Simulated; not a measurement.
# SnCo2B, PBE: a self-consistent calculation at fixed positions

Program: an electronic-structure code (development build), plane waves with its own PAW datasets. The cell is a known structure type with other elements put in, then strained and with its atoms displaced. It was generated, and needn't be a real material.

## Input

Lengths are in Å, energies in eV and positions fractional. Keys for the starting density, mixing and convergence are left out.

```yaml
crystal:
  lattice:
    - [0.023988, 2.898319, 2.771601]
    - [2.896082, 0.038912, 2.756678]
    - [2.946237, 2.933551, -0.011244]
  atoms:
    - { symbol: Sn, position: [0.520738, 0.536954, 0.473238] }
    - { symbol: Co, position: [0.276554, 0.284899, 0.223628] }
    - { symbol: Co, position: [0.735481, 0.750219, 0.775326] }
    - { symbol: B, position: [0.018021, 0.042391, 0.005381] }
kpoints:
  mp_grid: { grid: [6, 6, 5], shift: [0.0, 0.5, 0.5] }
magnetization:
  spin_polarized: false
scf:
  occupations: { method: fermi_dirac }
  lower_state_search: "off"
hamiltonian:
  pseudopotentials: { kind: paw }
  xc: pbe
basis:
  ecutwfc: 420
```

## Result

- Free energy: -16430.1364 eV per cell, -4107.5341 eV per atom (its zero depends on the PAW datasets)
- Energy extrapolated to zero smearing: -16430.0754 eV per cell
- Valence electrons: 51
- k-points at the start of the run: 90
- Spin: not polarised

Electrons near each atom are the smooth valence density's integral over a sphere (radii in Å: Sn 1.40, Co 1.39, B 1.15). The spheres may overlap, only waves up to 11 Å⁻¹ are summed, and the values aren't ionic charges.

| Atom | Electrons |
|---|---|
| Sn 1 | 12.84 |
| Co 2 | 17.04 |
| Co 3 | 17.07 |
| B 4 | 2.45 |

Long-wave Fourier components of the smooth valence density, as its integral over the cell times exp(-iG·r), in electrons:

| h k l | d, Å | Re | Im |
|---|---|---|---|
| 0 0 1 | 3.334 | -2.89 | -1.52 |
| 1 1 1 | 3.316 | -5.29 | 0.81 |
| 1 0 0 | 3.283 | -10.7 | 1.10 |
| 0 1 0 | 3.259 | -9.94 | 1.94 |
| 0 1 1 | 2.908 | -15.6 | 1.77 |
| 1 0 1 | 2.896 | -15.7 | 0.98 |
| 1 1 0 | 2.770 | -15.2 | 0.32 |
| 1 1 2 | 2.079 | 25.4 | -3.13 |
| 1 -1 0 | 2.026 | 25.0 | 2.00 |
| 1 0 -1 | 2.015 | 23.9 | -2.33 |
| 2 1 1 | 2.003 | 23.7 | -5.27 |
| 0 1 -1 | 2.000 | 23.5 | -4.20 |
| 1 2 1 | 1.996 | 23.2 | -7.13 |
| 0 1 2 | 1.762 | -7.74 | -0.13 |

This state isn't known to be the ground state.
